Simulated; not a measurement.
# Sb4Rh4, r2SCAN: a self-consistent calculation at fixed positions

Program: an electronic-structure code (development build), plane waves with its own PAW datasets. The cell is a known structure type with other elements put in, at an estimated volume. It was generated, and needn't be a real material.

## Input

Lengths are in Å, energies in eV and positions fractional. Keys for the starting density, mixing and convergence are left out.

```yaml
crystal:
  lattice:
    - [5.061018, 0.0, 0.0]
    - [0.0, 4.126451, 0.0]
    - [0.0, 0.0, 7.672548]
  atoms:
    - { symbol: Sb, position: [0.25, 0.5, 0.18132] }
    - { symbol: Sb, position: [0.75, 0.5, 0.81868] }
    - { symbol: Rh, position: [0.25, 0.0, 0.41838] }
    - { symbol: Rh, position: [0.75, 0.0, 0.58162] }
    - { symbol: Sb, position: [0.25, 0.0, 0.75927] }
    - { symbol: Sb, position: [0.75, 0.0, 0.24073] }
    - { symbol: Rh, position: [0.0, 0.5, 0.5] }
    - { symbol: Rh, position: [0.5, 0.5, 0.5] }
kpoints:
  mp_grid: { grid: [4, 4, 3], shift: [0.5, 0.5, 0.5] }
magnetization:
  spin_polarized: false
scf:
  occupations: { method: fermi_dirac }
  lower_state_search: "off"
hamiltonian:
  pseudopotentials: { kind: paw }
  xc: r2scan
basis:
  ecutwfc: 500
```

## Result

- Free energy: -51656.4107 eV per cell, -6457.0513 eV per atom (its zero depends on the PAW datasets)
- Energy extrapolated to zero smearing: -51656.2946 eV per cell
- Valence electrons: 128
- k-points at the start of the run: 8
- Spin: not polarised

Electrons near each atom are the smooth valence density's integral over a sphere (radii in Å: Sb 1.40, Rh 1.40). The spheres may overlap, only waves up to 11 Å⁻¹ are summed, and the values aren't ionic charges.

| Atom | Electrons |
|---|---|
| Sb 1 | 13.11 |
| Sb 2 | 13.11 |
| Rh 3 | 16.75 |
| Rh 4 | 16.75 |
| Sb 5 | 13.03 |
| Sb 6 | 13.03 |
| Rh 7 | 16.77 |
| Rh 8 | 16.77 |

Long-wave Fourier components of the smooth valence density, as its integral over the cell times exp(-iG·r), in electrons:

| h k l | d, Å | Re | Im |
|---|---|---|---|
| 0 0 1 | 7.673 | -46.0 | 0.00 |
| 1 0 1 | 4.225 | -11.1 | 0.00 |
| 1 0 -1 | 4.225 | 11.1 | 0.00 |
| 0 1 0 | 4.127 | -0.11 | 0.00 |
| 0 0 2 | 3.836 | 3.99 | 0.00 |
| 0 1 1 | 3.634 | -4.17 | 0.00 |
| 0 1 -1 | 3.634 | -4.17 | 0.00 |
| 1 0 2 | 3.057 | 7.05 | 0.00 |
| 1 0 -2 | 3.057 | -7.05 | 0.00 |
| 1 1 1 | 2.952 | 22.8 | 0.00 |
| 1 1 -1 | 2.952 | -22.8 | 0.00 |
| 1 -1 1 | 2.952 | 22.8 | 0.00 |
| 1 -1 -1 | 2.952 | -22.8 | 0.00 |
| 0 1 2 | 2.810 | -15.5 | 0.00 |

This state isn't known to be the ground state.
